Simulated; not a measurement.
# O6Ba2Mn2, r2SCAN +U: a self-consistent calculation at fixed positions

Program: an electronic-structure code (development build), plane waves with its own PAW datasets. The cell is a known structure type with other elements put in, at an estimated volume. It was generated, and needn't be a real material.

## Input

Lengths are in Å, energies in eV and positions fractional. Keys for the starting density, mixing and convergence are left out.

```yaml
crystal:
  lattice:
    - [2.797649, 4.845668, 0.0]
    - [-2.797649, 4.845668, 0.0]
    - [0.0, 0.0, 4.824568]
  atoms:
    - { symbol: O, position: [0.83333, 0.83333, 0.25] }
    - { symbol: O, position: [0.16667, 0.66666, 0.75] }
    - { symbol: O, position: [0.33334, 0.83333, 0.25] }
    - { symbol: O, position: [0.16667, 0.16667, 0.75] }
    - { symbol: O, position: [0.83333, 0.33334, 0.25] }
    - { symbol: O, position: [0.66666, 0.16667, 0.75] }
    - { symbol: Ba, position: [0.3333, 0.3334, 0.25] }
    - { symbol: Ba, position: [0.6666, 0.6667, 0.75] }
    - { symbol: Mn, position: [0.0, 0.0, 0.0], spin: -0.07 }
    - { symbol: Mn, position: [0.0, 0.0, 0.5], spin: 0.07 }
kpoints:
  mp_grid: { grid: [4, 4, 4], shift: [0.0, 0.0, 0.5] }
magnetization:
  spin_polarized: true
scf:
  occupations: { method: fermi_dirac }
hamiltonian:
  pseudopotentials: { kind: paw }
  xc: r2scan
  hubbard:
    projectors: all-electron-ortho-atomic
    sites: [{ species: Mn, l: d, u_eff: 3.59 }]
    double_counting: amf
basis:
  ecutwfc: 500
```

## Result

- Free energy: -23158.6990 eV per cell, -2315.8699 eV per atom (its zero depends on the PAW datasets)
- Energy extrapolated to zero smearing: -23158.6990 eV per cell
- Valence electrons: 86
- k-points at the start of the run: 20
- Spin: collinear
- Total spin moment of the cell: about 0.0 μB

Electrons near each atom are the smooth valence density's integral over a sphere (radii in Å: O 0.95, Ba 1.40, Mn 1.40). The spheres may overlap, only waves up to 11 Å⁻¹ are summed, and the values aren't ionic charges. The spin moments are the program's own, from other spheres that don't overlap.

| Atom | Electrons | Spin moment, μB |
|---|---|---|
| O 1 | 5.65 | 0.00 |
| O 2 | 5.65 | 0.00 |
| O 3 | 5.65 | 0.00 |
| O 4 | 5.65 | 0.00 |
| O 5 | 5.65 | 0.00 |
| O 6 | 5.65 | 0.00 |
| Ba 7 | 7.39 | 0.00 |
| Ba 8 | 7.39 | 0.00 |
| Mn 9 | 15.14 | -2.11 |
| Mn 10 | 15.14 | 2.11 |

Long-wave Fourier components of the smooth valence density, as its integral over the cell times exp(-iG·r), in electrons:

| h k l | d, Å | Re | Im |
|---|---|---|---|
| 0 1 0 | 4.846 | 24.2 | 0.00 |
| 1 0 0 | 4.846 | 24.2 | 0.00 |
| 1 1 0 | 4.846 | 24.2 | 0.00 |
| 0 1 1 | 3.419 | 0.99 | 0.00 |
| 0 1 -1 | 3.419 | -0.99 | 0.00 |
| 1 0 1 | 3.419 | 0.99 | 0.00 |
| 1 0 -1 | 3.419 | -0.99 | 0.00 |
| 1 1 1 | 3.419 | -0.99 | 0.00 |
| 1 1 -1 | 3.419 | 0.99 | 0.00 |
| 1 -1 0 | 2.798 | 16.8 | 0.00 |
| 1 2 0 | 2.798 | 16.8 | 0.00 |
| 2 1 0 | 2.798 | 16.8 | 0.00 |
| 0 2 0 | 2.423 | 4.21 | 0.00 |
| 2 0 0 | 2.423 | 4.21 | 0.00 |

This state isn't known to be the ground state.
